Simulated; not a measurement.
# Re2Cl8, a composed functional: a self-consistent calculation at fixed positions

Program: an electronic-structure code (development build), plane waves with its own PAW datasets. The cell is a known structure type with other elements put in, at an estimated volume. It was generated, and needn't be a real material.

## Input

Lengths are in Å, energies in eV and positions fractional. Keys for the starting density, mixing and convergence are left out.

```yaml
crystal:
  lattice:
    - [0.0, 5.877776, 3.616314]
    - [0.0, -5.877776, 3.616314]
    - [6.071507, 0.0, -3.616314]
  atoms:
    - { symbol: Re, position: [0.0, 0.0, 0.0] }
    - { symbol: Re, position: [0.75, 0.25, 0.5] }
    - { symbol: Cl, position: [0.2787, 0.0055, 0.3182] }
    - { symbol: Cl, position: [0.6873, 0.9605, 0.6818] }
    - { symbol: Cl, position: [0.7105, 0.9373, 0.1818] }
    - { symbol: Cl, position: [0.7555, 0.5287, 0.8182] }
    - { symbol: Cl, position: [0.7701, 0.4919, 0.326] }
    - { symbol: Cl, position: [0.1659, 0.4441, 0.674] }
    - { symbol: Cl, position: [0.1941, 0.4159, 0.174] }
    - { symbol: Cl, position: [0.2419, 0.0201, 0.826] }
kpoints:
  mp_grid: { grid: [2, 2, 2], shift: [0, 0, 0] }
magnetization:
  spin_polarized: false
scf:
  occupations: { method: fermi_dirac, width: 0.063 }
hamiltonian:
  pseudopotentials: { kind: paw }
  xc: { exchange: pbe, correlation: pbe, exx: { coeff: 0.076 } }
basis:
  ecutwfc: 420
```

## Result

The hybrid ran on the mesh above. Its free energy and density were then corrected to a 4×4×3 mesh, by adding the change that a PBE run showed between the two meshes.

- Free energy: -30376.3112 eV per cell, -3037.6311 eV per atom (its zero depends on the PAW datasets)
- Valence electrons: 86
- k-points at the start of the run: 5
- Spin: not polarised

Electrons near each atom are the smooth valence density's integral over a sphere (radii in Å: Re 1.40, Cl 1.28). The spheres may overlap, only waves up to 11 Å⁻¹ are summed, and the values aren't ionic charges.

| Atom | Electrons |
|---|---|
| Re 1 | 13.32 |
| Re 2 | 13.32 |
| Cl 3 | 6.17 |
| Cl 4 | 6.17 |
| Cl 5 | 6.17 |
| Cl 6 | 6.17 |
| Cl 7 | 6.18 |
| Cl 8 | 6.18 |
| Cl 9 | 6.18 |
| Cl 10 | 6.18 |

Long-wave Fourier components of the smooth valence density, as its integral over the cell times exp(-iG·r), in electrons:

| h k l | d, Å | Re | Im |
|---|---|---|---|
| 0 1 0 | 5.494 | 12.5 | -13.6 |
| 1 0 0 | 5.494 | 13.6 | 12.5 |
| 0 1 -1 | 5.494 | 13.6 | 12.5 |
| 1 0 -1 | 5.494 | 12.5 | -13.6 |
| 1 -1 1 | 4.223 | 23.9 | 0.00 |
| 1 -1 -1 | 4.223 | 23.9 | 0.00 |
| 0 1 1 | 3.383 | 8.87 | 8.83 |
| 0 1 -2 | 3.383 | 8.83 | -8.87 |
| 1 0 1 | 3.383 | 8.83 | -8.87 |
| 1 0 -2 | 3.383 | 8.87 | 8.83 |
| 1 -2 0 | 3.314 | 8.48 | -8.47 |
| 1 -2 1 | 3.314 | 8.47 | 8.48 |
| 2 -1 0 | 3.314 | 8.47 | -8.48 |
| 2 -1 -1 | 3.314 | 8.48 | 8.47 |

This state isn't known to be the ground state.
